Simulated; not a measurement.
# TbBAu3, r2SCANh: a self-consistent calculation at fixed positions

Program: an electronic-structure code (development build), plane waves with its own PAW datasets. The cell is a known structure type with other elements put in, at an estimated volume. It was generated, and needn't be a real material.

## Input

Lengths are in Å, energies in eV and positions fractional. Keys for the starting density, mixing and convergence are left out.

```yaml
crystal:
  lattice:
    - [4.39546977, 0.0, 0.0]
    - [0.0, 4.39546977, 0.0]
    - [0.0, 0.0, 4.39546977]
  atoms:
    - { symbol: Tb, position: [0.0, 0.0, 0.0], spin: 6.0 }
    - { symbol: B, position: [0.5, 0.5, 0.5] }
    - { symbol: Au, position: [0.0, 0.5, 0.5] }
    - { symbol: Au, position: [0.5, 0.0, 0.5] }
    - { symbol: Au, position: [0.5, 0.5, 0.0] }
kpoints:
  mp_grid: { grid: [3, 3, 3], shift: [0, 0, 0] }
magnetization:
  spin_polarized: true
scf:
  occupations: { method: fermi_dirac }
hamiltonian:
  pseudopotentials: { kind: paw }
  xc: r2scanh
basis:
  ecutwfc: 500
```

## Result

The hybrid ran on the mesh above. Its free energy and density were then corrected to a 4×4×4 mesh, by adding the change that an r2SCAN run showed between the two meshes.

- Free energy: -49600.2964 eV per cell, -9920.0593 eV per atom (its zero depends on the PAW datasets)
- Valence electrons: 79
- Spin: collinear
- Total spin moment of the cell: about 7.0 μB

Electrons near each atom are the smooth valence density's integral over a sphere (radii in Å: Tb 1.40, B 1.15, Au 1.40). The spheres may overlap, only waves up to 11 Å⁻¹ are summed, and the values aren't ionic charges. The spin moments are the program's own, from other spheres that don't overlap.

| Atom | Electrons | Spin moment, μB |
|---|---|---|
| Tb 1 | 16.66 | 6.45 |
| B 2 | 3.11 | 0.11 |
| Au 3 | 18.11 | 0.08 |
| Au 4 | 18.11 | 0.08 |
| Au 5 | 18.11 | 0.08 |

Long-wave Fourier components of the smooth valence density, as its integral over the cell times exp(-iG·r), in electrons:

| h k l | d, Å | Re | Im |
|---|---|---|---|
| 0 0 1 | 4.396 | -2.63 | 0.00 |
| 0 1 0 | 4.396 | -2.63 | 0.00 |
| 1 0 0 | 4.396 | -2.63 | 0.00 |
| 0 1 1 | 3.108 | 1.04 | 0.00 |
| 0 1 -1 | 3.108 | 1.04 | 0.00 |
| 1 0 1 | 3.108 | 1.04 | 0.00 |
| 1 0 -1 | 3.108 | 1.04 | 0.00 |
| 1 1 0 | 3.108 | 1.03 | 0.00 |
| 1 -1 0 | 3.108 | 1.03 | 0.00 |
| 1 1 1 | 2.538 | 38.6 | 0.00 |
| 1 1 -1 | 2.538 | 38.6 | 0.00 |
| 1 -1 1 | 2.538 | 38.6 | 0.00 |
| 1 -1 -1 | 2.538 | 38.6 | 0.00 |
| 0 0 2 | 2.198 | 33.7 | 0.00 |

This state isn't known to be the ground state. A hybrid can settle in a wrong state on a partly filled d or f shell, so these values are doubtful.
